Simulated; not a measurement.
# Mn2Fe4O8, r2SCAN +U: a self-consistent calculation at fixed positions

Program: an electronic-structure code (development build), plane waves with its own PAW datasets. The cell is a known structure type with other elements put in, at an estimated volume. It was generated, and needn't be a real material.

## Input

Lengths are in Å, energies in eV and positions fractional. Keys for the starting density, mixing and convergence are left out.

```yaml
crystal:
  lattice:
    - [0.0, 4.1876263, 4.1876263]
    - [4.1876263, 0.0, 4.1876263]
    - [4.1876263, 4.1876263, 0.0]
  atoms:
    - { symbol: Mn, position: [0.125, 0.125, 0.125] }
    - { symbol: Mn, position: [0.875, 0.875, 0.875] }
    - { symbol: Fe, position: [0.5, 0.5, 0.5] }
    - { symbol: Fe, position: [0.0, 0.5, 0.5] }
    - { symbol: Fe, position: [0.5, 0.5, 0.0] }
    - { symbol: Fe, position: [0.5, 0.0, 0.5] }
    - { symbol: O, position: [0.2605, 0.2605, 0.2605] }
    - { symbol: O, position: [0.2815, 0.7395, 0.7395] }
    - { symbol: O, position: [0.2605, 0.2605, 0.7185] }
    - { symbol: O, position: [0.7395, 0.2815, 0.7395] }
    - { symbol: O, position: [0.7185, 0.2605, 0.2605] }
    - { symbol: O, position: [0.7395, 0.7395, 0.7395] }
    - { symbol: O, position: [0.2605, 0.7185, 0.2605] }
    - { symbol: O, position: [0.7395, 0.7395, 0.2815] }
kpoints:
  mp_grid: { grid: [4, 4, 4], shift: [0.0, 0.0, 0.0] }
magnetization:
  spin_polarized: false
scf:
  occupations: { method: fermi_dirac }
  lower_state_search: "off"
hamiltonian:
  pseudopotentials: { kind: paw }
  xc: r2scan
  hubbard:
    projectors: all-electron-ortho-atomic
    sites:
      - { species: Fe, l: d, u_eff: 1.35 }
      - { species: Mn, l: d, u_eff: 2.23 }
      - { species: O, l: p, u_eff: 1.11 }
basis:
  ecutwfc: 500
```

## Result

- Free energy: -30284.2818 eV per cell, -2163.1630 eV per atom (its zero depends on the PAW datasets)
- Energy extrapolated to zero smearing: -30284.0255 eV per cell
- Valence electrons: 142
- k-points at the start of the run: 8
- Spin: not polarised

Electrons near each atom are the smooth valence density's integral over a sphere (radii in Å: Mn 1.40, Fe 1.40, O 0.95). The spheres may overlap, only waves up to 11 Å⁻¹ are summed, and the values aren't ionic charges.

| Atom | Electrons |
|---|---|
| Mn 1 | 14.61 |
| Mn 2 | 14.61 |
| Fe 3 | 16.15 |
| Fe 4 | 16.15 |
| Fe 5 | 16.15 |
| Fe 6 | 16.15 |
| O 7 | 5.73 |
| O 8 | 5.73 |
| O 9 | 5.73 |
| O 10 | 5.73 |
| O 11 | 5.73 |
| O 12 | 5.73 |
| O 13 | 5.73 |
| O 14 | 5.73 |

Eigenvalues of the Hubbard occupation matrices (for one spin):

- Mn 1 3d: 0.22 0.22 0.22 0.98 0.98
- Mn 2 3d: 0.22 0.22 0.22 0.98 0.98
- Fe 3 3d: 0.23 0.23 0.90 0.90 0.94
- Fe 4 3d: 0.23 0.23 0.90 0.90 0.94
- Fe 5 3d: 0.23 0.23 0.90 0.90 0.94
- Fe 6 3d: 0.23 0.23 0.90 0.90 0.94
- O 7 2p: 0.81 0.86 0.86
- O 8 2p: 0.81 0.86 0.86
- O 9 2p: 0.81 0.86 0.86
- O 10 2p: 0.81 0.86 0.86
- O 11 2p: 0.81 0.86 0.86
- O 12 2p: 0.81 0.86 0.86
- O 13 2p: 0.81 0.86 0.86
- O 14 2p: 0.81 0.86 0.86

Long-wave Fourier components of the smooth valence density, as its integral over the cell times exp(-iG·r), in electrons:

| h k l | d, Å | Re | Im |
|---|---|---|---|
| 0 0 1 | 4.835 | -13.9 | 0.00 |
| 0 1 0 | 4.835 | -13.9 | 0.00 |
| 1 0 0 | 4.835 | -13.9 | 0.00 |
| 1 1 1 | 4.835 | 13.9 | 0.00 |
| 0 1 -1 | 2.961 | 20.8 | 0.00 |
| 1 0 -1 | 2.961 | 20.8 | 0.00 |
| 1 1 2 | 2.961 | -20.8 | 0.00 |
| 1 2 1 | 2.961 | -20.8 | 0.00 |
| 1 -1 0 | 2.961 | 20.8 | 0.00 |
| 2 1 1 | 2.961 | -20.8 | 0.00 |
| 0 1 2 | 2.525 | -32.4 | 0.00 |
| 0 2 1 | 2.525 | -32.4 | 0.00 |
| 1 0 2 | 2.525 | -32.4 | 0.00 |
| 1 1 -1 | 2.525 | 32.4 | 0.00 |

This state isn't known to be the ground state.
